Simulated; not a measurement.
# HgSe, r2SCAN: a self-consistent calculation at fixed positions

Program: an electronic-structure code (development build), plane waves with its own PAW datasets. The cell is a crystal's, with a point defect. It was generated, and needn't be a real material.

## Input

Lengths are in Å, energies in eV and positions fractional. Keys for the starting density, mixing and convergence are left out.

```yaml
crystal:
  lattice:
    - [-0.054259, 3.099038, 3.196415]
    - [2.931829, 0.036184, 3.105973]
    - [2.98227, 3.059036, -0.014257]
  atoms:
    - { symbol: Hg, position: [0.010295, 0.975235, 0.00221] }
    - { symbol: Se, position: [0.267396, 0.215514, 0.25961] }
kpoints:
  mp_grid: { grid: [5, 5, 5], shift: [0.5, 0.5, 0.5] }
magnetization:
  spin_polarized: false
scf:
  occupations: { method: fermi_dirac, width: 0.0315 }
  lower_state_search: "off"
hamiltonian:
  pseudopotentials: { kind: paw }
  xc: r2scan
basis:
  ecutwfc: 500
```

## Result

- Free energy: -19306.4413 eV per cell, -9653.2207 eV per atom (its zero depends on the PAW datasets)
- Energy extrapolated to zero smearing: -19306.4413 eV per cell
- Valence electrons: 36
- k-points at the start of the run: 63
- Spin: not polarised

Electrons near each atom are the smooth valence density's integral over a sphere (radii in Å: Hg 1.40, Se 1.40). The spheres may overlap, only waves up to 11 Å⁻¹ are summed, and the values aren't ionic charges.

| Atom | Electrons |
|---|---|
| Hg 1 | 18.59 |
| Se 2 | 15.05 |

Long-wave Fourier components of the smooth valence density, as its integral over the cell times exp(-iG·r), in electrons:

| h k l | d, Å | Re | Im |
|---|---|---|---|
| 1 0 0 | 3.609 | 12.9 | -12.9 |
| 0 0 1 | 3.549 | 13.4 | -12.2 |
| 1 1 1 | 3.525 | 13.4 | 13.0 |
| 0 1 0 | 3.473 | 16.3 | -9.42 |
| 1 1 0 | 3.156 | 1.78 | -0.03 |
| 1 0 1 | 3.060 | 1.81 | 0.86 |
| 0 1 1 | 2.983 | 1.63 | 0.07 |
| 2 1 1 | 2.224 | 17.7 | -0.42 |
| 1 0 -1 | 2.206 | 17.5 | -0.88 |
| 0 1 -1 | 2.171 | 16.8 | 3.78 |
| 1 -1 0 | 2.137 | 16.2 | -4.53 |
| 1 1 2 | 2.135 | 16.9 | 0.44 |
| 1 2 1 | 2.132 | 16.3 | 4.14 |
| 2 1 0 | 1.920 | 7.28 | 7.62 |

This state isn't known to be the ground state.
